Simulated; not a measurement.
# Li6Pr2Rb4, PBE +U: a self-consistent calculation at fixed positions

Program: an electronic-structure code (development build), plane waves with its own PAW datasets. The cell is a known structure type with other elements put in, at an estimated volume. It was generated, and needn't be a real material.

## Input

Lengths are in Å, energies in eV and positions fractional. Keys for the starting density, mixing and convergence are left out.

```yaml
crystal:
  lattice:
    - [0.0, 8.54589523, 0.0]
    - [-2.46699015, 4.27294762, 7.85998802]
    - [2.46699015, 4.27294762, 7.85998802]
  atoms:
    - { symbol: Li, position: [0.01135, 0.32205, 0.32195], spin: 0.0 }
    - { symbol: Li, position: [0.51135, 0.82205, 0.82195], spin: 0.0 }
    - { symbol: Li, position: [0.48865, 0.17795, 0.17805], spin: 0.0 }
    - { symbol: Li, position: [0.98865, 0.67795, 0.67805], spin: 0.0 }
    - { symbol: Li, position: [0.25, 0.75, 0.75], spin: 0.0 }
    - { symbol: Li, position: [0.75, 0.25, 0.25], spin: 0.0 }
    - { symbol: Pr, position: [0.0, 0.0, 0.0], spin: 2.0 }
    - { symbol: Pr, position: [0.5, 0.5, 0.5], spin: -2.0 }
    - { symbol: Rb, position: [0.207255, 0.126145, 0.126045], spin: 0.0 }
    - { symbol: Rb, position: [0.707255, 0.626145, 0.626045], spin: 0.0 }
    - { symbol: Rb, position: [0.292745, 0.373855, 0.373955], spin: 0.0 }
    - { symbol: Rb, position: [0.792745, 0.873855, 0.873955], spin: 0.0 }
kpoints:
  mp_grid: { grid: [3, 4, 4], shift: [0.5, 0.0, 0.0] }
magnetization:
  spin_polarized: true
scf:
  occupations: { method: fermi_dirac }
hamiltonian:
  pseudopotentials: { kind: paw }
  xc: pbe
  hubbard:
    projectors: all-electron-ortho-atomic
    sites: [{ species: Pr, l: f, u_eff: 7.17 }]
basis:
  ecutwfc: 420
```

## Result

- Free energy: -28156.6046 eV per cell, -2346.3837 eV per atom (its zero depends on the PAW datasets)
- Energy extrapolated to zero smearing: -28156.4494 eV per cell
- Valence electrons: 80
- k-points at the start of the run: 26
- Spin: collinear
- Total spin moment of the cell: about 0.0 μB

Electrons near each atom are the smooth valence density's integral over a sphere (radii in Å: Li 1.40, Pr 1.40, Rb 1.40). The spheres may overlap, only waves up to 11 Å⁻¹ are summed, and the values aren't ionic charges. The spin moments are the program's own, from other spheres that don't overlap.

| Atom | Electrons | Spin moment, μB |
|---|---|---|
| Li 1 | 2.54 | 0.00 |
| Li 2 | 2.54 | 0.00 |
| Li 3 | 2.54 | 0.00 |
| Li 4 | 2.54 | 0.00 |
| Li 5 | 2.58 | 0.00 |
| Li 6 | 2.58 | 0.00 |
| Pr 7 | 10.36 | 2.27 |
| Pr 8 | 10.36 | -2.27 |
| Rb 9 | 7.55 | -0.01 |
| Rb 10 | 7.55 | 0.01 |
| Rb 11 | 7.55 | 0.01 |
| Rb 12 | 7.55 | -0.01 |

Long-wave Fourier components of the smooth valence density, as its integral over the cell times exp(-iG·r), in electrons:

| h k l | d, Å | Re | Im |
|---|---|---|---|
| 0 1 1 | 7.860 | 9.94 | 0.00 |
| 1 0 1 | 4.273 | 4.70 | 0.00 |
| 1 1 0 | 4.273 | 4.68 | 0.00 |
| 2 1 1 | 4.273 | 4.70 | 0.00 |
| 0 2 2 | 3.930 | -4.45 | 0.00 |
| 1 1 2 | 3.754 | 0.33 | 0.00 |
| 1 2 1 | 3.754 | 0.33 | 0.00 |
| 1 0 -1 | 3.754 | 25.2 | 0.00 |
| 1 -1 0 | 3.754 | 25.2 | 0.00 |
| 2 2 2 | 3.754 | 25.2 | 0.00 |
| 2 0 0 | 3.754 | 0.34 | 0.00 |
| 1 2 3 | 2.893 | 17.3 | 0.00 |
| 1 3 2 | 2.893 | 17.3 | 0.00 |
| 1 -2 -1 | 2.893 | 27.8 | 0.00 |

A later search on this cell and these settings reached a lower state, so the state above isn't the ground state. An open f shell has many self-consistent states, and a run often ends in a higher one.
